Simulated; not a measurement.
# Ca3Sn9, r2SCAN: a self-consistent calculation at fixed positions

Program: an electronic-structure code (development build), plane waves with its own PAW datasets. The cell is a slab in vacuum. It was generated, and needn't be a real material.

## Input

Lengths are in Å, energies in eV and positions fractional. Keys for the starting density, mixing and convergence are left out.

```yaml
crystal:
  lattice:
    - [4.70253, 0.0, 0.0]
    - [0.000133, -4.695603, 0.0]
    - [0.0, 0.0, 29.04968013]
  atoms:
    - { symbol: Ca, position: [0.007122, 0.969673, 0.31617182] }
    - { symbol: Ca, position: [0.02439, 0.029118, 0.46180921] }
    - { symbol: Ca, position: [0.037124, 0.962537, 0.62715001] }
    - { symbol: Sn, position: [0.485113, 0.575282, 0.29260219] }
    - { symbol: Sn, position: [0.506862, 0.43468, 0.47569555] }
    - { symbol: Sn, position: [0.473874, 0.514424, 0.62997019] }
    - { symbol: Sn, position: [0.455735, 0.00614, 0.3770641] }
    - { symbol: Sn, position: [0.501711, 0.011347, 0.54306675] }
    - { symbol: Sn, position: [0.419798, 0.013996, 0.70739781] }
    - { symbol: Sn, position: [0.954109, 0.500265, 0.37677143] }
    - { symbol: Sn, position: [0.09815, 0.467389, 0.54969635] }
    - { symbol: Sn, position: [0.044422, 0.492371, 0.69285119] }
kpoints:
  mp_grid: { grid: [4, 4, 1], shift: [0.5, 0.0, 0.0] }
magnetization:
  spin_polarized: false
scf:
  occupations: { method: fermi_dirac }
  lower_state_search: "off"
hamiltonian:
  pseudopotentials: { kind: paw }
  xc: r2scan
efield:
  axis: 3
  dipole_correction: true
basis:
  ecutwfc: 500
```

## Result

- Free energy: -59812.5822 eV per cell, -4984.3819 eV per atom (its zero depends on the PAW datasets)
- Energy extrapolated to zero smearing: -59812.4950 eV per cell
- Valence electrons: 156
- k-points at the start of the run: 8
- Spin: not polarised

Electrons near each atom are the smooth valence density's integral over a sphere (radii in Å: Ca 1.40, Sn 1.40). The spheres may overlap, only waves up to 11 Å⁻¹ are summed, and the values aren't ionic charges.

| Atom | Electrons |
|---|---|
| Ca 1 | 8.62 |
| Ca 2 | 8.46 |
| Ca 3 | 8.59 |
| Sn 4 | 12.16 |
| Sn 5 | 12.32 |
| Sn 6 | 12.34 |
| Sn 7 | 12.25 |
| Sn 8 | 12.30 |
| Sn 9 | 12.18 |
| Sn 10 | 12.24 |
| Sn 11 | 12.31 |
| Sn 12 | 12.34 |

Long-wave Fourier components of the smooth valence density, as its integral over the cell times exp(-iG·r), in electrons:

| h k l | d, Å | Re | Im |
|---|---|---|---|
| 0 0 1 | 29.050 | -103 | 5.28 |
| 0 0 2 | 14.525 | 3.63 | -4.21 |
| 0 0 3 | 9.683 | 38.5 | 0.28 |
| 0 0 4 | 7.262 | -8.29 | -1.70 |
| 0 0 5 | 5.810 | -25.8 | 8.96 |
| 0 0 6 | 4.842 | 18.0 | -13.5 |
| 1 0 0 | 4.702 | -11.5 | -19.8 |
| 0 1 0 | 4.696 | -8.53 | -1.43 |
| 1 0 1 | 4.642 | 17.4 | 13.1 |
| 1 0 -1 | 4.642 | -4.21 | 10.2 |
| 0 1 1 | 4.635 | 10.4 | 5.12 |
| 0 1 -1 | 4.635 | 0.17 | 5.65 |
| 1 0 2 | 4.474 | -11.4 | 4.30 |
| 1 0 -2 | 4.474 | 9.58 | 0.48 |

This state isn't known to be the ground state.
